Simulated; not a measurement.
# Pr4Sn2Zn10, PBE: a self-consistent calculation at fixed positions

Program: an electronic-structure code (development build), plane waves with its own PAW datasets. The cell is strained, with displaced atoms. It was generated, and needn't be a real material.

## Input

Lengths are in Å, energies in eV and positions fractional. Keys for the starting density, mixing and convergence are left out.

```yaml
crystal:
  lattice:
    - [4.263955, 0.045961, -0.0608]
    - [2.046927, -8.04734, -0.032152]
    - [0.123278, -0.00192, -8.69046]
  atoms:
    - { symbol: Pr, position: [0.790414, 0.413302, 0.745216] }
    - { symbol: Pr, position: [0.172475, 0.590132, 0.256723] }
    - { symbol: Pr, position: [0.035714, 0.96172, 0.997102] }
    - { symbol: Pr, position: [0.017612, 0.991939, 0.502105] }
    - { symbol: Sn, position: [0.440297, 0.119938, 0.732024] }
    - { symbol: Sn, position: [0.602859, 0.875251, 0.256312] }
    - { symbol: Zn, position: [0.141609, 0.635155, 0.903924] }
    - { symbol: Zn, position: [0.808803, 0.378537, 0.382291] }
    - { symbol: Zn, position: [0.831318, 0.362081, 0.10578] }
    - { symbol: Zn, position: [0.21809, 0.613184, 0.601679] }
    - { symbol: Zn, position: [0.348292, 0.274169, 0.970006] }
    - { symbol: Zn, position: [0.685748, 0.686252, 0.506663] }
    - { symbol: Zn, position: [0.682901, 0.713683, 0.010387] }
    - { symbol: Zn, position: [0.31837, 0.331702, 0.518563] }
    - { symbol: Zn, position: [0.613947, 0.765876, 0.755869] }
    - { symbol: Zn, position: [0.364761, 0.202765, 0.249571] }
kpoints:
  mp_grid: { grid: [4, 3, 2], shift: [0.0, 0.5, 0.5] }
magnetization:
  spin_polarized: false
scf:
  occupations: { method: fermi_dirac }
  lower_state_search: "off"
hamiltonian:
  pseudopotentials: { kind: paw }
  xc: pbe
basis:
  ecutwfc: 420
```

## Result

- Free energy: -72978.1948 eV per cell, -4561.1372 eV per atom (its zero depends on the PAW datasets)
- Energy extrapolated to zero smearing: -72977.3345 eV per cell
- Valence electrons: 200
- k-points at the start of the run: 12
- Spin: not polarised

Electrons near each atom are the smooth valence density's integral over a sphere (radii in Å: Pr 1.40, Sn 1.40, Zn 1.40). The spheres may overlap, only waves up to 11 Å⁻¹ are summed, and the values aren't ionic charges.

| Atom | Electrons |
|---|---|
| Pr 1 | 10.54 |
| Pr 2 | 10.54 |
| Pr 3 | 10.47 |
| Pr 4 | 10.45 |
| Sn 5 | 12.57 |
| Sn 6 | 12.60 |
| Zn 7 | 11.71 |
| Zn 8 | 11.57 |
| Zn 9 | 11.43 |
| Zn 10 | 11.69 |
| Zn 11 | 11.57 |
| Zn 12 | 11.75 |
| Zn 13 | 11.93 |
| Zn 14 | 11.69 |
| Zn 15 | 11.62 |
| Zn 16 | 11.37 |

Long-wave Fourier components of the smooth valence density, as its integral over the cell times exp(-iG·r), in electrons:

| h k l | d, Å | Re | Im |
|---|---|---|---|
| 0 0 1 | 8.688 | -1.72 | 2.04 |
| 0 1 0 | 8.069 | -19.9 | 4.03 |
| 0 1 1 | 5.915 | -3.82 | 0.29 |
| 0 1 -1 | 5.910 | 14.8 | 4.24 |
| 0 0 2 | 4.344 | 7.80 | -1.33 |
| 1 0 0 | 4.143 | -11.1 | 1.03 |
| 1 1 0 | 4.099 | -30.5 | 1.43 |
| 0 2 0 | 4.035 | -25.8 | 0.84 |
| 0 1 2 | 3.826 | -9.51 | 4.72 |
| 0 1 -2 | 3.823 | -7.15 | 4.26 |
| 1 0 1 | 3.780 | 9.48 | -3.71 |
| 1 1 1 | 3.747 | -7.45 | 1.99 |
| 1 0 -1 | 3.700 | -2.37 | 7.36 |
| 1 1 -1 | 3.668 | 0.52 | -1.19 |

This state isn't known to be the ground state.
